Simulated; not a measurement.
# NaRb3H2N8, PBE: a self-consistent calculation at fixed positions

Program: an electronic-structure code (development build), plane waves with its own PAW datasets. The cell is a slab in vacuum. It was generated, and needn't be a real material.

## Input

Lengths are in Å, energies in eV and positions fractional. Keys for the starting density, mixing and convergence are left out.

```yaml
crystal:
  lattice:
    - [5.631625, 0.0, 0.0]
    - [0.020147, 7.236962, 0.0]
    - [0.0, 0.0, 22.73212172]
  atoms:
    - { symbol: Na, position: [0.9556, 0.004886, 0.41337895] }
    - { symbol: Rb, position: [0.953125, 0.501109, 0.41265673] }
    - { symbol: Rb, position: [0.445659, 0.147387, 0.48306682] }
    - { symbol: Rb, position: [0.925572, 0.866628, 0.55431867] }
    - { symbol: H, position: [0.454944, 0.747695, 0.48309749] }
    - { symbol: H, position: [0.934102, 0.271253, 0.55525431] }
    - { symbol: "N", position: [0.442663, 0.541396, 0.48186958] }
    - { symbol: "N", position: [0.926424, 0.463008, 0.55653542] }
    - { symbol: "N", position: [0.654942, 0.82648, 0.45398066] }
    - { symbol: "N", position: [0.224803, 0.831207, 0.45381106] }
    - { symbol: "N", position: [0.429611, 0.832872, 0.5455656] }
    - { symbol: "N", position: [0.706779, 0.18019, 0.58452822] }
    - { symbol: "N", position: [0.938598, 0.183836, 0.49313917] }
    - { symbol: "N", position: [0.143868, 0.178211, 0.58734327] }
kpoints:
  mp_grid: { grid: [3, 3, 1], shift: [0.5, 0.0, 0.0] }
magnetization:
  spin_polarized: false
scf:
  occupations: { method: fermi_dirac }
hamiltonian:
  pseudopotentials: { kind: paw }
  xc: pbe
basis:
  ecutwfc: 420
efield:
  axis: 3
  dipole_correction: true
```

## Result

- Free energy: -14358.8592 eV per cell, -1025.6328 eV per atom (its zero depends on the PAW datasets)
- Energy extrapolated to zero smearing: -14358.5269 eV per cell
- Valence electrons: 78
- k-points at the start of the run: 5
- Spin: not polarised

Electrons near each atom are the smooth valence density's integral over a sphere (radii in Å: Na 1.40, Rb 1.40, H 0.66, N 1.02). The spheres may overlap, only waves up to 11 Å⁻¹ are summed, and the values aren't ionic charges.

| Atom | Electrons |
|---|---|
| Na 1 | 8.53 |
| Rb 2 | 7.46 |
| Rb 3 | 7.58 |
| Rb 4 | 7.57 |
| H 5 | 0.62 |
| H 6 | 0.63 |
| N 7 | 4.23 |
| N 8 | 4.21 |
| N 9 | 4.38 |
| N 10 | 4.34 |
| N 11 | 4.21 |
| N 12 | 4.17 |
| N 13 | 4.37 |
| N 14 | 4.17 |

Long-wave Fourier components of the smooth valence density, as its integral over the cell times exp(-iG·r), in electrons:

| h k l | d, Å | Re | Im |
|---|---|---|---|
| 0 0 1 | 22.732 | -71.7 | -2.16 |
| 0 0 2 | 11.366 | 54.6 | 3.57 |
| 0 0 3 | 7.577 | -32.0 | -3.88 |
| 0 1 0 | 7.237 | 13.9 | -0.77 |
| 0 1 1 | 6.896 | -9.06 | 1.24 |
| 0 1 -1 | 6.896 | -16.6 | -0.78 |
| 0 1 2 | 6.105 | 3.71 | -0.34 |
| 0 1 -2 | 6.105 | 16.2 | 2.42 |
| 0 0 4 | 5.683 | 9.91 | 3.27 |
| 1 0 0 | 5.632 | 13.4 | 5.31 |
| 1 0 1 | 5.466 | -10.7 | -6.74 |
| 1 0 -1 | 5.466 | -10.6 | -2.07 |
| 0 1 3 | 5.234 | 0.72 | -1.41 |
| 0 1 -3 | 5.234 | -12.4 | -3.12 |

This state isn't known to be the ground state.
